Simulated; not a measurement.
# F12Yb4, a composed functional: a self-consistent calculation at fixed positions

Program: an electronic-structure code (development build), plane waves with its own PAW datasets. The cell matches entry 1532778 of the Crystallography Open Database, at 1.042 times its volume per atom.

## Input

Lengths are in Å, energies in eV and positions fractional. Keys for the starting density, mixing and convergence are left out.

```yaml
crystal:
  lattice:
    - [6.30447908, 0.0, 0.0]
    - [0.0, 6.87936484, 0.0]
    - [0.0, 0.0, 4.49262573]
  atoms:
    - { symbol: F, position: [0.0269, 0.25, 0.901] }
    - { symbol: F, position: [0.4731, 0.75, 0.401] }
    - { symbol: F, position: [0.5269, 0.25, 0.599] }
    - { symbol: F, position: [0.9731, 0.75, 0.099] }
    - { symbol: F, position: [0.1646, 0.0633, 0.3675] }
    - { symbol: F, position: [0.3354, 0.9367, 0.8675] }
    - { symbol: F, position: [0.6646, 0.4367, 0.1325] }
    - { symbol: F, position: [0.8354, 0.5633, 0.6325] }
    - { symbol: F, position: [0.8354, 0.9367, 0.6325] }
    - { symbol: F, position: [0.6646, 0.0633, 0.1325] }
    - { symbol: F, position: [0.3354, 0.5633, 0.8675] }
    - { symbol: F, position: [0.1646, 0.4367, 0.3675] }
    - { symbol: Yb, position: [0.36724, 0.25, 0.05376] }
    - { symbol: Yb, position: [0.13276, 0.75, 0.55376] }
    - { symbol: Yb, position: [0.86724, 0.25, 0.44624] }
    - { symbol: Yb, position: [0.63276, 0.75, 0.94624] }
kpoints:
  mp_grid: { grid: [3, 3, 4], shift: [0.0, 0.5, 0.5] }
magnetization:
  spin_polarized: false
scf:
  occupations: { method: fermi_dirac }
  lower_state_search: "off"
hamiltonian:
  pseudopotentials: { kind: paw }
  xc: { exchange: { b88: 0.63, rpw86: 0.37 }, correlation: pbe }
basis:
  ecutwfc: 420
```

## Result

- Free energy: -65134.1793 eV per cell, -4070.8862 eV per atom (its zero depends on the PAW datasets)
- Energy extrapolated to zero smearing: -65133.5276 eV per cell
- Valence electrons: 180
- k-points at the start of the run: 8
- Spin: not polarised

Electrons near each atom are the smooth valence density's integral over a sphere (radii in Å: F 0.96, Yb 1.40). The spheres may overlap, only waves up to 11 Å⁻¹ are summed, and the values aren't ionic charges.

| Atom | Electrons |
|---|---|
| F 1 | 6.72 |
| F 2 | 6.72 |
| F 3 | 6.72 |
| F 4 | 6.72 |
| F 5 | 6.75 |
| F 6 | 6.75 |
| F 7 | 6.75 |
| F 8 | 6.75 |
| F 9 | 6.75 |
| F 10 | 6.75 |
| F 11 | 6.75 |
| F 12 | 6.75 |
| Yb 13 | 21.87 |
| Yb 14 | 21.87 |
| Yb 15 | 21.87 |
| Yb 16 | 21.87 |

Long-wave Fourier components of the smooth valence density, as its integral over the cell times exp(-iG·r), in electrons:

| h k l | d, Å | Re | Im |
|---|---|---|---|
| 0 1 1 | 3.761 | -23.9 | 0.00 |
| 0 1 -1 | 3.761 | 23.9 | 0.00 |
| 1 0 1 | 3.659 | -42.8 | 0.00 |
| 1 0 -1 | 3.659 | -42.8 | 0.00 |
| 0 2 0 | 3.440 | -60.4 | 0.00 |
| 1 1 1 | 3.230 | -40.2 | 0.00 |
| 1 1 -1 | 3.230 | -40.2 | 0.00 |
| 1 -1 1 | 3.230 | 40.2 | 0.00 |
| 1 -1 -1 | 3.230 | 40.2 | 0.00 |
| 2 0 0 | 3.152 | -6.67 | 0.00 |
| 2 1 0 | 2.866 | 41.1 | 0.00 |
| 2 -1 0 | 2.866 | -41.1 | 0.00 |
| 2 0 1 | 2.580 | -2.84 | 0.00 |
| 2 0 -1 | 2.580 | 2.84 | 0.00 |

This state isn't known to be the ground state.
